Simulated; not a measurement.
# Sr4Zn4As6, r2SCAN: a self-consistent calculation at fixed positions

Program: an electronic-structure code (development build), plane waves with its own PAW datasets. The cell is strained, with displaced atoms. It was generated, and needn't be a real material.

## Input

Lengths are in Å, energies in eV and positions fractional. Keys for the starting density, mixing and convergence are left out.

```yaml
crystal:
  lattice:
    - [0.024733, 4.165152, -0.044076]
    - [7.904448, -2.035684, -0.08732]
    - [-0.866844, 2.175963, -9.469784]
  atoms:
    - { symbol: Sr, position: [0.235407, 0.855554, 0.339221] }
    - { symbol: Sr, position: [0.729624, 0.136326, 0.661906] }
    - { symbol: Sr, position: [0.406667, 0.741368, 0.961344] }
    - { symbol: Sr, position: [0.599705, 0.260361, 0.047226] }
    - { symbol: Zn, position: [0.050301, 0.770909, 0.681205] }
    - { symbol: Zn, position: [0.953691, 0.238677, 0.32134] }
    - { symbol: Zn, position: [0.423474, 0.471541, 0.644139] }
    - { symbol: Zn, position: [0.571551, 0.532665, 0.360329] }
    - { symbol: As, position: [0.074085, 0.005805, 0.871173] }
    - { symbol: As, position: [0.885832, 0.969222, 0.124699] }
    - { symbol: As, position: [0.156806, 0.526088, 0.209996] }
    - { symbol: As, position: [0.853943, 0.489111, 0.78514] }
    - { symbol: As, position: [0.396049, 0.230524, 0.460909] }
    - { symbol: As, position: [0.594166, 0.762008, 0.543006] }
kpoints:
  mp_grid: { grid: [5, 3, 2], shift: [0.0, 0.0, 0.5] }
magnetization:
  spin_polarized: false
scf:
  occupations: { method: fermi_dirac }
  lower_state_search: "off"
hamiltonian:
  pseudopotentials: { kind: paw }
  xc: r2scan
basis:
  ecutwfc: 500
```

## Result

- Free energy: -56723.0037 eV per cell, -4051.6431 eV per atom (its zero depends on the PAW datasets)
- Energy extrapolated to zero smearing: -56722.9991 eV per cell
- Valence electrons: 178
- k-points at the start of the run: 15
- Spin: not polarised

Electrons near each atom are the smooth valence density's integral over a sphere (radii in Å: Sr 1.40, Zn 1.40, As 1.40). The spheres may overlap, only waves up to 11 Å⁻¹ are summed, and the values aren't ionic charges.

| Atom | Electrons |
|---|---|
| Sr 1 | 8.17 |
| Sr 2 | 8.14 |
| Sr 3 | 8.09 |
| Sr 4 | 8.03 |
| Zn 5 | 11.47 |
| Zn 6 | 11.34 |
| Zn 7 | 11.42 |
| Zn 8 | 11.39 |
| As 9 | 14.27 |
| As 10 | 14.23 |
| As 11 | 14.32 |
| As 12 | 14.31 |
| As 13 | 14.37 |
| As 14 | 14.42 |

Long-wave Fourier components of the smooth valence density, as its integral over the cell times exp(-iG·r), in electrons:

| h k l | d, Å | Re | Im |
|---|---|---|---|
| 0 0 1 | 9.457 | -17.3 | 0.56 |
| 0 1 0 | 7.892 | -7.18 | 4.13 |
| 0 1 -1 | 6.310 | 27.8 | 1.08 |
| 0 1 1 | 5.837 | 4.36 | 2.50 |
| 0 0 2 | 4.729 | -12.7 | -1.49 |
| 0 1 -2 | 4.206 | 9.62 | -1.40 |
| 1 -1 1 | 3.958 | 11.8 | 2.06 |
| 1 0 0 | 3.951 | 4.90 | 1.07 |
| 1 0 1 | 3.951 | 19.2 | 3.11 |
| 0 2 0 | 3.946 | 7.15 | 0.99 |
| 0 1 2 | 3.922 | 33.1 | -0.58 |
| 1 -1 0 | 3.894 | 15.5 | 0.62 |
| 0 2 -1 | 3.749 | 31.0 | 0.72 |
| 0 2 1 | 3.544 | 27.2 | 5.12 |

This state isn't known to be the ground state.
